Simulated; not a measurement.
# Bi4Se4Cl4, PBE: a self-consistent calculation at fixed positions

Program: an electronic-structure code (development build), plane waves with its own PAW datasets. The cell is a known structure type with other elements put in, then strained and with its atoms displaced. It was generated, and needn't be a real material.

## Input

Lengths are in Å, energies in eV and positions fractional. Keys for the starting density, mixing and convergence are left out.

```yaml
crystal:
  lattice:
    - [7.793463, 0.015324, 0.166287]
    - [0.018535, 9.89832, 0.024773]
    - [0.083143, 0.010241, 4.212866]
  atoms:
    - { symbol: Bi, position: [0.124211, 0.105958, 0.234898] }
    - { symbol: Bi, position: [0.891437, 0.868901, 0.845724] }
    - { symbol: Bi, position: [0.660256, 0.36559, 0.329793] }
    - { symbol: Bi, position: [0.363995, 0.657963, 0.711036] }
    - { symbol: Se, position: [0.784841, 0.039263, 0.279603] }
    - { symbol: Se, position: [0.190071, 0.952536, 0.745384] }
    - { symbol: Se, position: [0.297205, 0.494496, 0.327983] }
    - { symbol: Se, position: [0.705724, 0.537738, 0.736188] }
    - { symbol: Cl, position: [0.460959, 0.813775, 0.184278] }
    - { symbol: Cl, position: [0.547926, 0.172157, 0.716503] }
    - { symbol: Cl, position: [0.976761, 0.707225, 0.196104] }
    - { symbol: Cl, position: [0.011953, 0.355387, 0.720247] }
kpoints:
  mp_grid: { grid: [3, 2, 4], shift: [0.0, 0.0, 0.0] }
magnetization:
  spin_polarized: false
scf:
  occupations: { method: fermi_dirac }
  lower_state_search: "off"
hamiltonian:
  pseudopotentials: { kind: paw }
  xc: pbe
basis:
  ecutwfc: 420
```

## Result

- Free energy: -75782.9990 eV per cell, -6315.2499 eV per atom (its zero depends on the PAW datasets)
- Energy extrapolated to zero smearing: -75782.9938 eV per cell
- Valence electrons: 152
- k-points at the start of the run: 14
- Spin: not polarised

Electrons near each atom are the smooth valence density's integral over a sphere (radii in Å: Bi 1.40, Se 1.40, Cl 1.28). The spheres may overlap, only waves up to 11 Å⁻¹ are summed, and the values aren't ionic charges.

| Atom | Electrons |
|---|---|
| Bi 1 | 12.74 |
| Bi 2 | 13.01 |
| Bi 3 | 12.70 |
| Bi 4 | 12.83 |
| Se 5 | 15.03 |
| Se 6 | 15.22 |
| Se 7 | 15.13 |
| Se 8 | 15.08 |
| Cl 9 | 6.25 |
| Cl 10 | 6.20 |
| Cl 11 | 6.33 |
| Cl 12 | 6.12 |

Long-wave Fourier components of the smooth valence density, as the integral over the cell of the density times exp(-iG·r), in electrons:

| h k l | d, Å | Re | Im |
|---|---|---|---|
| 0 1 0 | 9.898 | 2.60 | 8.06 |
| 1 0 0 | 7.789 | 4.52 | 1.82 |
| 1 1 0 | 6.132 | 38.2 | -1.44 |
| 1 -1 0 | 6.110 | 18.4 | -2.18 |
| 0 2 0 | 4.949 | 32.2 | -0.96 |
| 0 0 1 | 4.210 | -8.90 | 1.46 |
| 1 2 0 | 4.184 | -2.64 | 6.42 |
| 1 -2 0 | 4.170 | 11.7 | -7.84 |
| 2 0 0 | 3.894 | -27.8 | -1.84 |
| 0 1 1 | 3.881 | -6.75 | 6.26 |
| 0 1 -1 | 3.868 | 34.0 | 14.0 |
| 1 0 1 | 3.769 | 12.0 | 2.35 |
| 1 0 -1 | 3.642 | 7.74 | 3.28 |
| 2 1 0 | 3.628 | -21.8 | -2.08 |

This state isn't known to be the ground state.
